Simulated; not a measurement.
# LuS2Rb, PBEsol: a self-consistent calculation at fixed positions

Program: an electronic-structure code (development build), plane waves with its own PAW datasets. The cell is disordered. It was generated, and needn't be a real material.

## Input

Lengths are in Å, energies in eV and positions fractional. Keys for the starting density, mixing and convergence are left out.

```yaml
crystal:
  lattice:
    - [5.131609, -0.583316, -0.221309]
    - [-0.955968, 5.33452, 0.979756]
    - [-0.993496, -0.116413, 4.437584]
  atoms:
    - { symbol: Lu, position: [0.002622, 0.289241, 0.62846] }
    - { symbol: S, position: [0.461688, 0.207345, 0.099789] }
    - { symbol: S, position: [0.388274, 0.016211, 0.592089] }
    - { symbol: Rb, position: [0.736316, 0.774681, 0.158619] }
kpoints:
  mp_grid: { grid: [4, 4, 4], shift: [0.5, 0.5, 0.5] }
magnetization:
  spin_polarized: false
scf:
  occupations: { method: fermi_dirac }
  lower_state_search: "off"
hamiltonian:
  pseudopotentials: { kind: paw }
  xc: pbesol
basis:
  ecutwfc: 420
```

## Result

- Free energy: -19599.1774 eV per cell, -4899.7944 eV per atom (its zero depends on the PAW datasets)
- Energy extrapolated to zero smearing: -19599.1400 eV per cell
- Valence electrons: 46
- k-points at the start of the run: 32
- Spin: not polarised

Electrons near each atom are the smooth valence density's integral over a sphere (radii in Å: Lu 1.40, S 1.32, Rb 1.40). The spheres may overlap, only waves up to 11 Å⁻¹ are summed, and the values aren't ionic charges.

| Atom | Electrons |
|---|---|
| Lu 1 | 22.66 |
| S 2 | 5.24 |
| S 3 | 5.21 |
| Rb 4 | 7.52 |

Long-wave Fourier components of the smooth valence density, as its integral over the cell times exp(-iG·r), in electrons:

| h k l | d, Å | Re | Im |
|---|---|---|---|
| 0 1 0 | 5.233 | 1.61 | -19.1 |
| 1 0 0 | 4.833 | 12.8 | 2.06 |
| 0 0 1 | 4.365 | -10.8 | 9.44 |
| 1 -1 0 | 4.109 | -1.82 | 14.0 |
| 1 0 -1 | 3.652 | -19.1 | -10.3 |
| 0 1 1 | 3.573 | 17.0 | 10.3 |
| 1 -1 -1 | 3.520 | 20.1 | -4.21 |
| 1 1 0 | 3.171 | -12.7 | -15.8 |
| 0 1 -1 | 3.167 | -13.0 | 14.7 |
| 1 0 1 | 2.941 | -8.13 | 16.2 |
| 1 1 -1 | 2.651 | -11.4 | 13.6 |
| 1 -1 1 | 2.647 | -5.41 | -16.8 |
| 0 2 0 | 2.616 | -16.9 | 7.08 |
| 1 -2 0 | 2.594 | -12.0 | -12.2 |

This state isn't known to be the ground state.
